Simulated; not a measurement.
# Hf4, r2SCAN: a self-consistent calculation at fixed positions

Program: an electronic-structure code (development build), plane waves with its own PAW datasets. The cell is strained, with displaced atoms. It was generated, and needn't be a real material.

## Input

Lengths are in Å, energies in eV and positions fractional. Keys for the starting density, mixing and convergence are left out.

```yaml
crystal:
  lattice:
    - [4.769587, 2.674734, -0.159114]
    - [-1.649187, 2.777487, 0.036492]
    - [-0.154743, -0.022673, 4.942811]
  atoms:
    - { symbol: Hf, position: [0.185142, 0.481593, 0.298014] }
    - { symbol: Hf, position: [0.644319, 0.999586, 0.25087] }
    - { symbol: Hf, position: [0.347464, 0.967467, 0.748046] }
    - { symbol: Hf, position: [0.841504, 0.498305, 0.761802] }
kpoints:
  mp_grid: { grid: [4, 6, 4], shift: [0.0, 0.5, 0.0] }
magnetization:
  spin_polarized: false
scf:
  occupations: { method: fermi_dirac, width: 0.0944 }
  lower_state_search: "off"
hamiltonian:
  pseudopotentials: { kind: paw }
  xc: r2scan
basis:
  ecutwfc: 500
```

## Result

- Free energy: -62931.7902 eV per cell, -15732.9476 eV per atom (its zero depends on the PAW datasets)
- Energy extrapolated to zero smearing: -62931.7438 eV per cell
- Valence electrons: 104
- k-points at the start of the run: 48
- Spin: not polarised

Electrons near each atom are the smooth valence density's integral over a sphere (radii in Å: Hf 1.40). The spheres may overlap, only waves up to 11 Å⁻¹ are summed, and the values aren't ionic charges.

| Atom | Electrons |
|---|---|
| Hf 1 | 24.08 |
| Hf 2 | 24.06 |
| Hf 3 | 24.13 |
| Hf 4 | 23.97 |

Long-wave Fourier components of the smooth valence density, as its integral over the cell times exp(-iG·r), in electrons:

| h k l | d, Å | Re | Im |
|---|---|---|---|
| 1 0 0 | 5.460 | -5.70 | -2.51 |
| 0 0 1 | 4.936 | -5.34 | 0.93 |
| 1 0 -1 | 3.772 | 0.79 | 2.73 |
| 1 0 1 | 3.560 | -3.35 | 10.5 |
| 0 1 0 | 3.229 | -0.18 | 1.46 |
| 1 -1 0 | 2.808 | -36.3 | 3.81 |
| 1 1 0 | 2.751 | -33.5 | -1.81 |
| 2 0 0 | 2.730 | -27.3 | 2.52 |
| 0 1 1 | 2.729 | -1.54 | -0.61 |
| 0 1 -1 | 2.675 | 8.05 | 1.58 |
| 1 -1 -1 | 2.494 | -47.6 | 0.73 |
| 0 0 2 | 2.468 | -57.1 | 10.5 |
| 2 0 -1 | 2.450 | 54.9 | 1.91 |
| 1 1 -1 | 2.414 | -47.7 | -7.01 |

This state isn't known to be the ground state.
